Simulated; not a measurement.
# Zn2Pr2, PBE: a self-consistent calculation at fixed positions

Program: an electronic-structure code (development build), plane waves with its own PAW datasets. The cell is disordered. It was generated, and needn't be a real material.

## Input

Lengths are in Å, energies in eV and positions fractional. Keys for the starting density, mixing and convergence are left out.

```yaml
crystal:
  lattice:
    - [3.962257, -0.539654, -0.301564]
    - [2.521498, 4.880437, -0.158956]
    - [0.190811, 0.365384, 5.210528]
  atoms:
    - { symbol: Zn, position: [0.48168, 0.999494, 0.293064] }
    - { symbol: Zn, position: [0.503145, 0.471784, 0.901944] }
    - { symbol: Pr, position: [0.136016, 0.549279, 0.383201] }
    - { symbol: Pr, position: [0.123498, 0.032433, 0.779291] }
kpoints:
  mp_grid: { grid: [5, 4, 4], shift: [0.0, 0.0, 0.0] }
magnetization:
  spin_polarized: false
scf:
  occupations: { method: fermi_dirac }
  lower_state_search: "off"
hamiltonian:
  pseudopotentials: { kind: paw }
  xc: pbe
basis:
  ecutwfc: 420
```

## Result

- Free energy: -20505.9946 eV per cell, -5126.4986 eV per atom (its zero depends on the PAW datasets)
- Energy extrapolated to zero smearing: -20505.5346 eV per cell
- Valence electrons: 50
- k-points at the start of the run: 42
- Spin: not polarised

Electrons near each atom are the smooth valence density's integral over a sphere (radii in Å: Zn 1.40, Pr 1.40). The spheres may overlap, only waves up to 11 Å⁻¹ are summed, and the values aren't ionic charges.

| Atom | Electrons |
|---|---|
| Zn 1 | 11.24 |
| Zn 2 | 11.22 |
| Pr 3 | 10.43 |
| Pr 4 | 10.43 |

Long-wave Fourier components of the smooth valence density, as its integral over the cell times exp(-iG·r), in electrons:

| h k l | d, Å | Re | Im |
|---|---|---|---|
| 0 0 1 | 5.208 | 0.45 | -1.08 |
| 0 1 0 | 5.163 | 0.41 | -0.85 |
| 0 1 1 | 3.803 | 0.33 | -6.04 |
| 1 0 0 | 3.768 | -8.88 | -11.6 |
| 1 1 0 | 3.699 | 1.10 | 0.98 |
| 0 1 -1 | 3.544 | -7.51 | 0.05 |
| 1 0 -1 | 3.158 | -6.89 | -1.85 |
| 1 1 -1 | 3.041 | 5.00 | -20.9 |
| 1 1 1 | 2.991 | 17.4 | 14.0 |
| 1 0 1 | 2.957 | -6.53 | 7.30 |
| 1 -1 0 | 2.646 | -0.16 | -2.48 |
| 0 0 2 | 2.604 | -7.77 | 17.3 |
| 0 2 0 | 2.582 | 22.4 | -1.72 |
| 1 2 0 | 2.576 | -12.6 | -12.0 |

This state isn't known to be the ground state.
